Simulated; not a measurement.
# Pb4As2O6Cl4, a composed functional: a self-consistent calculation at fixed positions

Program: an electronic-structure code (development build), plane waves with its own PAW datasets. The cell is a known structure type with other elements put in, at an estimated volume, with no exact symmetry. It was generated, and needn't be a real material.

## Input

Lengths are in Å, energies in eV and positions fractional. Keys for the starting density, mixing and convergence are left out.

```yaml
crystal:
  lattice:
    - [6.29905133, 0.08057309, 0.02520406]
    - [0.06944864, 5.45706713, 0.0315209]
    - [-0.07343536, 0.0516078, 9.27897277]
  atoms:
    - { symbol: Pb, position: [0.277615, 0.259639, 0.443196] }
    - { symbol: Pb, position: [0.720836, 0.724077, 0.557331] }
    - { symbol: Pb, position: [0.534532, 0.239325, 0.837114] }
    - { symbol: Pb, position: [0.46237, 0.757002, 0.17137] }
    - { symbol: As, position: [0.778931, 0.244078, 0.315982] }
    - { symbol: As, position: [0.2124, 0.735262, 0.684861] }
    - { symbol: O, position: [0.73428, 0.247922, 0.126612] }
    - { symbol: O, position: [0.25834, 0.74941, 0.876927] }
    - { symbol: O, position: [0.599238, 0.005259, 0.352452] }
    - { symbol: O, position: [0.396481, 0.519174, 0.647549] }
    - { symbol: O, position: [0.388993, 0.99929, 0.644433] }
    - { symbol: O, position: [0.592867, 0.487902, 0.356151] }
    - { symbol: Cl, position: [0.242395, 0.236273, 0.090267] }
    - { symbol: Cl, position: [0.779733, 0.751114, 0.902482] }
    - { symbol: Cl, position: [0.886735, 0.23926, 0.667319] }
    - { symbol: Cl, position: [0.118077, 0.749218, 0.332707] }
kpoints:
  mp_grid: { grid: [3, 4, 2], shift: [0.0, 0.0, 0.5] }
magnetization:
  spin_polarized: false
scf:
  occupations: { method: cold, width: 0.154 }
  lower_state_search: "off"
hamiltonian:
  pseudopotentials: { kind: paw }
  xc: { exchange: r2scan, correlation: pbe }
basis:
  ecutwfc: 500
```

## Result

- Free energy: -65152.3696 eV per cell, -4072.0231 eV per atom (its zero depends on the PAW datasets)
- Energy extrapolated to zero smearing: -65152.3750 eV per cell
- Valence electrons: 150
- k-points at the start of the run: 12
- Spin: not polarised

Electrons near each atom are the smooth valence density's integral over a sphere (radii in Å: Pb 1.40, As 1.40, O 0.95, Cl 1.28). The spheres may overlap, only waves up to 11 Å⁻¹ are summed, and the values aren't ionic charges.

| Atom | Electrons |
|---|---|
| Pb 1 | 11.78 |
| Pb 2 | 11.77 |
| Pb 3 | 11.73 |
| Pb 4 | 11.78 |
| As 5 | 15.20 |
| As 6 | 15.29 |
| O 7 | 5.59 |
| O 8 | 5.55 |
| O 9 | 5.76 |
| O 10 | 5.85 |
| O 11 | 5.69 |
| O 12 | 5.77 |
| Cl 13 | 6.16 |
| Cl 14 | 6.13 |
| Cl 15 | 6.25 |
| Cl 16 | 6.26 |

Long-wave Fourier components of the smooth valence density, as its integral over the cell times exp(-iG·r), in electrons:

| h k l | d, Å | Re | Im |
|---|---|---|---|
| 0 0 1 | 9.279 | -23.9 | -0.09 |
| 1 0 0 | 6.298 | -29.8 | -0.98 |
| 0 1 0 | 5.455 | -0.90 | -0.04 |
| 1 0 -1 | 5.221 | -18.3 | -1.88 |
| 1 0 1 | 5.201 | 14.5 | 1.98 |
| 0 1 1 | 4.726 | -13.9 | -2.03 |
| 0 1 -1 | 4.680 | 20.3 | 1.33 |
| 0 0 2 | 4.639 | -18.1 | 0.72 |
| 1 1 0 | 4.177 | 15.7 | 1.76 |
| 1 -1 0 | 4.072 | -16.4 | -0.87 |
| 1 1 1 | 3.817 | -6.92 | 0.41 |
| 1 1 -1 | 3.800 | 17.0 | 1.69 |
| 1 -1 -1 | 3.744 | -18.6 | -1.41 |
| 1 0 -2 | 3.743 | 16.9 | 0.30 |

This state isn't known to be the ground state.
